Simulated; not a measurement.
# P2Fe2Pt, PBE +U with spin-orbit coupling: a self-consistent calculation at fixed positions

Program: an electronic-structure code (development build), plane waves with its own PAW datasets. The cell is a known structure type with other elements put in, then strained and with its atoms displaced. It was generated, and needn't be a real material.

## Input

Lengths are in Å, energies in eV and positions fractional. Keys for the starting density, mixing and convergence are left out.

```yaml
crystal:
  lattice:
    - [-0.084949, 3.757343, -0.060733]
    - [3.655084, -0.084949, 0.030777]
    - [1.745209, 1.914851, -4.898441]
  atoms:
    - { symbol: P, position: [0.352982, 0.358433, 0.266213] }
    - { symbol: P, position: [0.649262, 0.645042, 0.724793] }
    - { symbol: Fe, position: [0.747577, 0.240364, 0.507868], spin: 4, spin_axis: [0.31494, 0.34555, -0.88397] }
    - { symbol: Fe, position: [0.256281, 0.745398, 0.502513], spin: -4, spin_axis: [0.31494, 0.34555, -0.88397] }
    - { symbol: Pt, position: [0.982917, 0.992341, 0.008681] }
kpoints:
  mp_grid: { grid: [5, 5, 4], shift: [0.5, 0.5, 0.5] }
magnetization:
  noncollinear: true
  spin_orbit: true
scf:
  occupations: { method: fermi_dirac }
hamiltonian:
  pseudopotentials: { kind: paw_fr }
  xc: pbe
  hubbard:
    projectors: all-electron-ortho-atomic
    sites: [{ species: Fe, l: d, u_eff: 2.97 }]
basis:
  ecutwfc: 420
```

## Result

- Free energy: -23025.2417 eV per cell, -4605.0483 eV per atom (its zero depends on the PAW datasets)
- Energy extrapolated to zero smearing: -23025.2018 eV per cell
- Valence electrons: 60
- k-points at the start of the run: 100
- Spin: spinor wavefunctions
- Total spin moment of the cell: about (0.0, 0.0, 0.0) μB

Electrons near each atom are the smooth valence density's integral over a sphere (radii in Å: P 1.39, Fe 1.40, Pt 1.40). The spheres may overlap, only waves up to 11 Å⁻¹ are summed, and the values aren't ionic charges. The spin moments are the program's own, under a smooth weight round each atom that overlaps its neighbours', so an atom can show some of a neighbour's spin and they needn't add up to the total.

| Atom | Electrons | Spin moment (x, y, z), μB |
|---|---|---|
| P 1 | 5.17 | 0.00, 0.00, 0.00 |
| P 2 | 5.35 | 0.00, 0.01, 0.00 |
| Fe 3 | 16.67 | -0.12, 1.51, -0.26 |
| Fe 4 | 16.64 | 0.11, -1.52, 0.26 |
| Pt 5 | 16.72 | 0.00, 0.00, 0.00 |

Eigenvalues of the Hubbard occupation matrices (spin and orbital together):

- Fe 3 3d: 0.43 0.45 0.47 0.66 0.73 0.83 0.86 0.88 0.90 0.91
- Fe 4 3d: 0.43 0.44 0.46 0.66 0.73 0.83 0.87 0.88 0.90 0.91

Long-wave Fourier components of the smooth valence density, as its integral over the cell times exp(-iG·r), in electrons:

| h k l | d, Å | Re | Im |
|---|---|---|---|
| 0 0 1 | 4.881 | -14.1 | 0.09 |
| 1 0 1 | 3.541 | 9.25 | 0.57 |
| 1 0 0 | 3.466 | 8.77 | 1.34 |
| 0 1 0 | 3.438 | 9.74 | 0.64 |
| 0 1 1 | 3.403 | 9.01 | -0.13 |
| 1 -1 0 | 2.679 | -9.19 | 1.82 |
| 1 1 1 | 2.560 | -9.39 | 0.95 |
| 1 0 2 | 2.498 | 10.8 | 0.06 |
| 0 1 -1 | 2.448 | 9.73 | 0.77 |
| 0 0 2 | 2.441 | 26.8 | -2.38 |
| 1 0 -1 | 2.421 | 11.1 | 1.35 |
| 0 1 2 | 2.411 | 9.72 | -0.46 |
| 1 -1 1 | 2.383 | 27.7 | -1.74 |
| 1 -1 -1 | 2.315 | 26.8 | 0.45 |

This state isn't known to be the ground state.
